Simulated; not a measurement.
# CsTa3O10Ca2, r2SCAN: a self-consistent calculation at fixed positions

Program: an electronic-structure code (development build), plane waves with its own PAW datasets. The cell is strained, with displaced atoms. It was generated, and needn't be a real material.

## Input

Lengths are in Å, energies in eV and positions fractional. Keys for the starting density, mixing and convergence are left out.

```yaml
crystal:
  lattice:
    - [3.87577945, -0.06571265, -0.01640164]
    - [-0.06571265, 3.84318562, 0.06599647]
    - [-0.06471645, 0.26040428, 15.50747182]
  atoms:
    - { symbol: Cs, position: [0.50750377, 0.50663463, 0.49996688] }
    - { symbol: Ta, position: [0.99057777, 0.00274092, 0.99497355] }
    - { symbol: Ta, position: [0.99850913, 0.9891152, 0.27322967] }
    - { symbol: Ta, position: [0.99260018, 0.00522672, 0.72494858] }
    - { symbol: O, position: [0.01164519, 0.50167328, 0.25197824] }
    - { symbol: O, position: [0.47337301, 0.0001319, 0.26084299] }
    - { symbol: O, position: [0.99881968, 0.48028283, 0.74348463] }
    - { symbol: O, position: [0.50326359, 0.00081699, 0.73962426] }
    - { symbol: O, position: [0.99644218, 0.98996087, 0.12469094] }
    - { symbol: O, position: [0.97782738, 0.99402151, 0.87429573] }
    - { symbol: O, position: [0.98537084, 0.00992641, 0.38733701] }
    - { symbol: O, position: [0.02975327, 0.99429436, 0.60808319] }
    - { symbol: Ca, position: [0.52316592, 0.51279738, 0.1448443] }
    - { symbol: Ca, position: [0.51822458, 0.47403596, 0.84511119] }
    - { symbol: O, position: [0.98371547, 0.51083537, 0.99811979] }
    - { symbol: O, position: [0.50896152, 0.00280079, 0.00137115] }
kpoints:
  mp_grid: { grid: [5, 5, 2], shift: [0.0, 0.0, 0.5] }
magnetization:
  spin_polarized: false
scf:
  occupations: { method: fermi_dirac }
  lower_state_search: "off"
hamiltonian:
  pseudopotentials: { kind: paw }
  xc: r2scan
total_charge: 1
basis:
  ecutwfc: 500
```

## Result

- Free energy: -44878.3877 eV per cell, -2804.8992 eV per atom (its zero depends on the PAW datasets)
- Energy extrapolated to zero smearing: -44878.2827 eV per cell
- Valence electrons: 127
- k-points at the start of the run: 25
- Spin: not polarised

Electrons near each atom are the smooth valence density's integral over a sphere (radii in Å: Cs 1.40, Ta 1.40, O 0.95, Ca 1.40). The spheres may overlap, only waves up to 11 Å⁻¹ are summed, and the values aren't ionic charges.

| Atom | Electrons |
|---|---|
| Cs 1 | 6.65 |
| Ta 2 | 12.35 |
| Ta 3 | 12.35 |
| Ta 4 | 12.23 |
| O 5 | 5.85 |
| O 6 | 5.85 |
| O 7 | 5.89 |
| O 8 | 5.86 |
| O 9 | 5.72 |
| O 10 | 5.80 |
| O 11 | 5.69 |
| O 12 | 5.65 |
| Ca 13 | 8.31 |
| Ca 14 | 8.36 |
| O 15 | 5.87 |
| O 16 | 5.86 |

Long-wave Fourier components of the smooth valence density, as its integral over the cell times exp(-iG·r), in electrons:

| h k l | d, Å | Re | Im |
|---|---|---|---|
| 0 0 1 | 15.500 | 21.5 | 0.63 |
| 0 0 2 | 7.750 | -17.6 | -0.10 |
| 0 0 3 | 5.167 | 9.35 | -0.09 |
| 0 0 4 | 3.875 | 25.7 | -0.14 |
| 1 0 0 | 3.874 | 27.1 | 2.99 |
| 0 1 0 | 3.840 | 27.1 | -0.20 |
| 1 0 -1 | 3.765 | 3.15 | 3.24 |
| 0 1 1 | 3.757 | 3.83 | 0.06 |
| 1 0 1 | 3.752 | 0.96 | 2.90 |
| 0 1 -1 | 3.698 | -1.41 | 0.20 |
| 0 1 2 | 3.488 | -3.21 | 1.64 |
| 1 0 -2 | 3.476 | -3.68 | 0.97 |
| 1 0 2 | 3.455 | -6.70 | 1.93 |
| 0 1 -2 | 3.396 | -6.54 | 0.13 |

This state isn't known to be the ground state.
